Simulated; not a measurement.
# Dy2Si4, r2SCAN: a self-consistent calculation at fixed positions

Program: an electronic-structure code (development build), plane waves with its own PAW datasets. The cell is a known structure type with other elements put in, at an estimated volume. It was generated, and needn't be a real material.

## Input

Lengths are in Å, energies in eV and positions fractional. Keys for the starting density, mixing and convergence are left out.

```yaml
crystal:
  lattice:
    - [1.89620973, 3.28432853, 4.01001692]
    - [-1.89620973, 3.28432853, 0.0]
    - [1.89620973, 3.28432853, -4.01001692]
  atoms:
    - { symbol: Dy, position: [0.0, 0.0, 0.0], spin: 5.0 }
    - { symbol: Dy, position: [0.5, 0.0, 0.5], spin: -5.0 }
    - { symbol: Si, position: [0.41665, 0.3334, 0.91665], spin: 0.0 }
    - { symbol: Si, position: [0.91665, 0.3334, 0.41665], spin: 0.0 }
    - { symbol: Si, position: [0.0833, 0.6667, 0.5833], spin: 0.0 }
    - { symbol: Si, position: [0.5833, 0.6667, 0.0833], spin: 0.0 }
kpoints:
  mp_grid: { grid: [4, 6, 4], shift: [0.0, 0.0, 0.0] }
magnetization:
  spin_polarized: true
scf:
  occupations: { method: methfessel_paxton, width: 0.0224 }
hamiltonian:
  pseudopotentials: { kind: paw }
  xc: r2scan
basis:
  ecutwfc: 500
```

## Result

- Free energy: -23795.2685 eV per cell, -3965.8781 eV per atom (its zero depends on the PAW datasets)
- Energy extrapolated to zero smearing: -23795.2685 eV per cell
- Valence electrons: 56
- k-points at the start of the run: 52 (the crystal's symmetry wasn't imposed)
- Spin: collinear
- Total spin moment of the cell: about 0.0 μB

Electrons near each atom are the smooth valence density's integral over a sphere (radii in Å: Dy 1.40, Si 1.40). The spheres may overlap, only waves up to 11 Å⁻¹ are summed, and the values aren't ionic charges. The spin moments are the program's own, from other spheres that don't overlap.

| Atom | Electrons | Spin moment, μB |
|---|---|---|
| Dy 1 | 18.03 | 4.64 |
| Dy 2 | 18.03 | -4.64 |
| Si 3 | 4.07 | 0.00 |
| Si 4 | 4.07 | 0.00 |
| Si 5 | 4.07 | 0.00 |
| Si 6 | 4.07 | 0.00 |

Long-wave Fourier components of the smooth valence density, as the integral over the cell of the density times exp(-iG·r), in electrons:

| h k l | d, Å | Re | Im |
|---|---|---|---|
| 1 0 -1 | 4.010 | 22.1 | 0.00 |
| 0 1 0 | 3.284 | 24.0 | 0.00 |
| 1 0 1 | 3.284 | 24.0 | 0.00 |
| 1 1 1 | 3.284 | 24.0 | 0.00 |
| 0 0 2 | 2.541 | 23.2 | 0.00 |
| 1 1 -1 | 2.541 | 23.2 | 0.00 |
| 1 -1 -1 | 2.541 | 23.2 | 0.00 |
| 2 0 0 | 2.541 | 23.2 | 0.00 |
| 0 1 2 | 2.541 | 23.2 | 0.00 |
| 2 1 0 | 2.541 | 23.2 | 0.00 |
| 2 0 -2 | 2.005 | 17.2 | 0.00 |
| 1 -1 1 | 1.896 | 15.7 | 0.00 |
| 1 2 1 | 1.896 | 15.7 | 0.00 |
| 2 1 2 | 1.896 | 15.7 | 0.00 |

This state isn't known to be the ground state. An open f shell has many self-consistent states, and a run often ends in a higher one.
